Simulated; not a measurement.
# Pb4Ni6S4, LDA +U: a self-consistent calculation at fixed positions

Program: an electronic-structure code (development build), plane waves with its own PAW datasets. The cell is a slab in vacuum. It was generated, and needn't be a real material.

## Input

Lengths are in Å, energies in eV and positions fractional. Keys for the starting density, mixing and convergence are left out.

```yaml
crystal:
  lattice:
    - [5.498209, 0.0, 0.0]
    - [-2.642991, 4.872814, 0.0]
    - [0.0, 0.0, 24.98689818]
  atoms:
    - { symbol: Pb, position: [0.95978, 0.014098, 0.34017828] }
    - { symbol: Pb, position: [0.583597, 0.407068, 0.53013986] }
    - { symbol: Pb, position: [0.282695, 0.72118, 0.44523718] }
    - { symbol: Pb, position: [0.902281, 0.06499, 0.61777155] }
    - { symbol: Ni, position: [0.454416, 0.529875, 0.34166586], spin: -2.0 }
    - { symbol: Ni, position: [0.090038, 0.897601, 0.52614015], spin: -2.0 }
    - { symbol: Ni, position: [0.267282, 0.257504, 0.43540157], spin: -2.0 }
    - { symbol: Ni, position: [0.928364, 0.550027, 0.61628796], spin: -2.0 }
    - { symbol: Ni, position: [0.426295, 0.01887, 0.3450881], spin: -2.0 }
    - { symbol: Ni, position: [0.086061, 0.411017, 0.52386354], spin: 2.0 }
    - { symbol: S, position: [0.73638, 0.429442, 0.39611567] }
    - { symbol: S, position: [0.353342, 0.799905, 0.57720564] }
    - { symbol: S, position: [0.834305, 0.005779, 0.478292] }
    - { symbol: S, position: [0.463543, 0.348869, 0.65982172] }
kpoints:
  mp_grid: { grid: [4, 4, 1], shift: [0.0, 0.5, 0.0] }
magnetization:
  spin_polarized: true
scf:
  occupations: { method: fermi_dirac, width: 0.0599 }
hamiltonian:
  pseudopotentials: { kind: paw }
  xc: lda
  hubbard:
    projectors: all-electron-ortho-atomic
    sites: [{ species: Ni, l: d, u_eff: 3.79 }]
efield:
  axis: 3
  dipole_correction: true
  amplitude: 0.158
basis:
  ecutwfc: 420
```

## Result

- Free energy: -84515.5757 eV per cell, -6036.8268 eV per atom (its zero depends on the PAW datasets)
- Energy extrapolated to zero smearing: -84515.5395 eV per cell
- Valence electrons: 188
- k-points at the start of the run: 8
- Spin: collinear
- Total spin moment of the cell: about -2.6 μB

Electrons near each atom are the smooth valence density's integral over a sphere (radii in Å: Pb 1.40, Ni 1.38, S 1.32). The spheres may overlap, only waves up to 11 Å⁻¹ are summed, and the values aren't ionic charges. The spin moments are the program's own, from other spheres that don't overlap.

| Atom | Electrons | Spin moment, μB |
|---|---|---|
| Pb 1 | 11.97 | 0.01 |
| Pb 2 | 11.99 | 0.00 |
| Pb 3 | 12.12 | 0.00 |
| Pb 4 | 11.94 | 0.01 |
| Ni 5 | 17.33 | -0.79 |
| Ni 6 | 18.06 | -0.07 |
| Ni 7 | 17.67 | -0.01 |
| Ni 8 | 17.53 | -0.60 |
| Ni 9 | 17.33 | -0.83 |
| Ni 10 | 17.91 | -0.07 |
| S 11 | 5.23 | -0.01 |
| S 12 | 5.37 | -0.01 |
| S 13 | 5.40 | -0.01 |
| S 14 | 5.01 | -0.09 |

Long-wave Fourier components of the smooth valence density, as its integral over the cell times exp(-iG·r), in electrons:

| h k l | d, Å | Re | Im |
|---|---|---|---|
| 0 0 1 | 24.987 | -148 | -20.4 |
| 0 0 2 | 12.493 | 60.1 | 16.5 |
| 0 0 3 | 8.329 | 12.0 | 10.2 |
| 0 0 4 | 6.247 | -26.8 | -33.8 |
| 0 0 5 | 4.997 | -4.03 | 31.1 |
| 0 1 0 | 4.873 | -7.92 | -10.9 |
| 1 0 0 | 4.833 | 12.6 | -30.2 |
| 0 1 1 | 4.783 | 6.72 | -4.04 |
| 0 1 -1 | 4.783 | 11.5 | 21.7 |
| 1 0 1 | 4.745 | -36.3 | 58.0 |
| 1 0 -1 | 4.745 | 0.95 | -2.76 |
| 1 -1 0 | 4.744 | 13.7 | -8.94 |
| 1 -1 1 | 4.661 | -2.42 | -6.44 |
| 1 -1 -1 | 4.661 | -14.4 | 21.4 |

This state isn't known to be the ground state.
